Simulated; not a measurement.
# Co2Ga2, PBE with spin-orbit coupling: a self-consistent calculation at fixed positions

Program: an electronic-structure code (development build), plane waves with its own PAW datasets. The cell is a crystal's, with a point defect. It was generated, and needn't be a real material.

## Input

Lengths are in Å, energies in eV and positions fractional. Keys for the starting density, mixing and convergence are left out.

```yaml
crystal:
  lattice:
    - [5.639224, -0.015596, 0.105693]
    - [-0.007798, 2.889561, 0.074603]
    - [0.052846, 0.074603, 2.957779]
  atoms:
    - { symbol: Co, position: [0.253994, 0.517747, 0.497687], spin: 3, spin_axis: [0.01786, 0.02521, 0.99952] }
    - { symbol: Ga, position: [0.751786, 0.512866, 0.450174] }
    - { symbol: Co, position: [0.994983, 0.014117, 0.012958], spin: 3, spin_axis: [0.01786, 0.02521, 0.99952] }
    - { symbol: Ga, position: [0.491131, 0.019312, 0.981046] }
kpoints:
  mp_grid: { grid: [3, 6, 6], shift: [0.0, 0.5, 0.5] }
magnetization:
  noncollinear: true
  spin_orbit: true
scf:
  occupations: { method: methfessel_paxton, width: 0.0471 }
hamiltonian:
  pseudopotentials: { kind: paw_fr }
  xc: pbe
basis:
  ecutwfc: 420
```

## Result

- Free energy: -17818.5063 eV per cell, -4454.6266 eV per atom (its zero depends on the PAW datasets)
- Energy extrapolated to zero smearing: -17818.5059 eV per cell
- Valence electrons: 60
- k-points at the start of the run: 108
- Spin: spinor wavefunctions
- Total spin moment of the cell: about (-0.1, -2.2, 1.4) μB

Electrons near each atom are the smooth valence density's integral over a sphere (radii in Å: Co 1.39, Ga 1.40). The spheres may overlap, only waves up to 11 Å⁻¹ are summed, and the values aren't ionic charges. The spin moments are the program's own, under a smooth weight round each atom that overlaps its neighbours', so an atom can show some of a neighbour's spin and they needn't add up to the total.

| Atom | Electrons | Spin moment (x, y, z), μB |
|---|---|---|
| Co 1 | 16.87 | -0.04, -1.07, 0.71 |
| Ga 2 | 12.55 | 0.00, -0.01, 0.01 |
| Co 3 | 16.83 | -0.04, -1.07, 0.72 |
| Ga 4 | 12.58 | 0.00, -0.01, 0.01 |

Long-wave Fourier components of the smooth valence density, as its integral over the cell times exp(-iG·r), in electrons:

| h k l | d, Å | Re | Im |
|---|---|---|---|
| 1 0 0 | 5.636 | 3.73 | -4.13 |
| 0 0 1 | 2.953 | 0.34 | -2.94 |
| 0 1 0 | 2.887 | -0.01 | -0.08 |
| 2 0 0 | 2.818 | -0.06 | 2.62 |
| 1 0 1 | 2.656 | 6.10 | 1.63 |
| 1 0 -1 | 2.577 | 1.00 | 5.54 |
| 1 -1 0 | 2.576 | 2.89 | 3.16 |
| 1 1 0 | 2.562 | 4.06 | 3.07 |
| 0 1 1 | 2.119 | 34.2 | -1.02 |
| 2 0 1 | 2.077 | 33.4 | 3.14 |
| 2 -1 0 | 2.023 | 32.9 | 4.06 |
| 0 1 -1 | 2.014 | 32.3 | -5.59 |
| 2 1 0 | 2.010 | 32.8 | -2.57 |
| 2 0 -1 | 2.002 | 32.3 | -1.58 |

This state isn't known to be the ground state.
